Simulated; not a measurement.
# K2Sn2Sr2, r2SCAN with spin-orbit coupling: a self-consistent calculation at fixed positions

Program: an electronic-structure code (development build), plane waves with its own PAW datasets. The cell is a known structure type with other elements put in, at an estimated volume. It was generated, and needn't be a real material.

## Input

Lengths are in Å, energies in eV and positions fractional. Keys for the starting density, mixing and convergence are left out.

```yaml
crystal:
  lattice:
    - [4.508978, 0.0, 0.0]
    - [0.0, 4.508978, 0.0]
    - [0.0, 0.0, 9.665892]
  atoms:
    - { symbol: K, position: [0.0, 0.5, 0.6287] }
    - { symbol: K, position: [0.5, 0.0, 0.3713] }
    - { symbol: Sn, position: [0.0, 0.0, 0.0] }
    - { symbol: Sn, position: [0.5, 0.5, 0.0] }
    - { symbol: Sr, position: [0.0, 0.5, 0.2734] }
    - { symbol: Sr, position: [0.5, 0.0, 0.7266] }
kpoints:
  mp_grid: { grid: [4, 4, 2], shift: [0.0, 0.0, 0.0] }
magnetization:
  noncollinear: true
  spin_orbit: true
scf:
  occupations: { method: fermi_dirac }
hamiltonian:
  pseudopotentials: { kind: paw_fr }
  xc: r2scan
basis:
  ecutwfc: 500
```

## Result

- Free energy: -22241.1137 eV per cell, -3706.8523 eV per atom (its zero depends on the PAW datasets)
- Energy extrapolated to zero smearing: -22241.0563 eV per cell
- Valence electrons: 66
- k-points at the start of the run: 12
- Spin: spinor wavefunctions, with every site's spin moment under 0.01 μB

Electrons near each atom are the smooth valence density's integral over a sphere (radii in Å: K 1.40, Sn 1.40, Sr 1.40). The spheres may overlap, only waves up to 11 Å⁻¹ are summed, and the values aren't ionic charges.

| Atom | Electrons |
|---|---|
| K 1 | 7.93 |
| K 2 | 7.93 |
| Sn 3 | 12.21 |
| Sn 4 | 12.21 |
| Sr 5 | 8.07 |
| Sr 6 | 8.07 |

Long-wave Fourier components of the smooth valence density, as its integral over the cell times exp(-iG·r), in electrons:

| h k l | d, Å | Re | Im |
|---|---|---|---|
| 0 0 1 | 9.666 | 12.2 | 0.00 |
| 0 0 2 | 4.833 | 8.31 | 0.00 |
| 0 1 1 | 4.086 | 0.00 | 3.18 |
| 0 1 -1 | 4.086 | 0.00 | -3.18 |
| 1 0 1 | 4.086 | 0.00 | -3.18 |
| 1 0 -1 | 4.086 | 0.00 | 3.18 |
| 0 1 2 | 3.297 | 0.00 | 7.87 |
| 0 1 -2 | 3.297 | 0.00 | -7.87 |
| 1 0 2 | 3.297 | 0.00 | -7.87 |
| 1 0 -2 | 3.297 | 0.00 | 7.87 |
| 0 0 3 | 3.222 | 28.9 | 0.00 |
| 1 1 0 | 3.188 | -2.81 | 0.00 |
| 1 -1 0 | 3.188 | -2.81 | 0.00 |
| 1 1 1 | 3.028 | 24.7 | 0.00 |

This state isn't known to be the ground state.
